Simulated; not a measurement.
# PrCl, PBE: a self-consistent calculation at fixed positions

Program: an electronic-structure code (development build), plane waves with its own PAW datasets. The cell is a known structure type with other elements put in, then strained and with its atoms displaced. It was generated, and needn't be a real material.

## Input

Lengths are in Å, energies in eV and positions fractional. Keys for the starting density, mixing and convergence are left out.

```yaml
crystal:
  lattice:
    - [0.032879, 3.197279, 3.212135]
    - [3.235495, 0.085171, 3.159842]
    - [3.303989, 3.21348, 0.016677]
  atoms:
    - { symbol: Pr, position: [0.981059, 0.00903, 0.980932] }
    - { symbol: Cl, position: [0.265876, 0.219801, 0.254797] }
kpoints:
  mp_grid: { grid: [5, 5, 5], shift: [0.5, 0.0, 0.5] }
magnetization:
  spin_polarized: false
scf:
  occupations: { method: fermi_dirac }
  lower_state_search: "off"
hamiltonian:
  pseudopotentials: { kind: paw }
  xc: pbe
basis:
  ecutwfc: 420
```

## Result

- Free energy: -8015.7511 eV per cell, -4007.8756 eV per atom (its zero depends on the PAW datasets)
- Energy extrapolated to zero smearing: -8015.5004 eV per cell
- Valence electrons: 20
- k-points at the start of the run: 63
- Spin: not polarised

Electrons near each atom are the smooth valence density's integral over a sphere (radii in Å: Pr 1.40, Cl 1.28). The spheres may overlap, only waves up to 11 Å⁻¹ are summed, and the values aren't ionic charges.

| Atom | Electrons |
|---|---|
| Pr 1 | 10.45 |
| Cl 2 | 6.34 |

Long-wave Fourier components of the smooth valence density, as its integral over the cell times exp(-iG·r), in electrons:

| h k l | d, Å | Re | Im |
|---|---|---|---|
| 1 1 1 | 3.744 | 6.95 | 5.71 |
| 0 0 1 | 3.716 | 7.05 | -3.49 |
| 1 0 0 | 3.693 | 6.69 | -3.44 |
| 0 1 0 | 3.612 | 7.86 | -4.55 |
| 0 1 1 | 3.252 | 2.35 | -0.23 |
| 1 1 0 | 3.177 | 2.24 | 0.04 |
| 1 0 1 | 3.161 | 2.09 | 1.94 |
| 1 1 2 | 2.304 | 5.64 | 1.15 |
| 1 0 -1 | 2.286 | 5.66 | -0.15 |
| 2 1 1 | 2.266 | 5.42 | 0.96 |
| 1 2 1 | 2.259 | 5.49 | 0.94 |
| 1 -1 0 | 2.232 | 5.24 | 0.03 |
| 0 1 -1 | 2.216 | 5.21 | -0.17 |
| 0 1 2 | 1.971 | 2.17 | 1.71 |

This state isn't known to be the ground state.
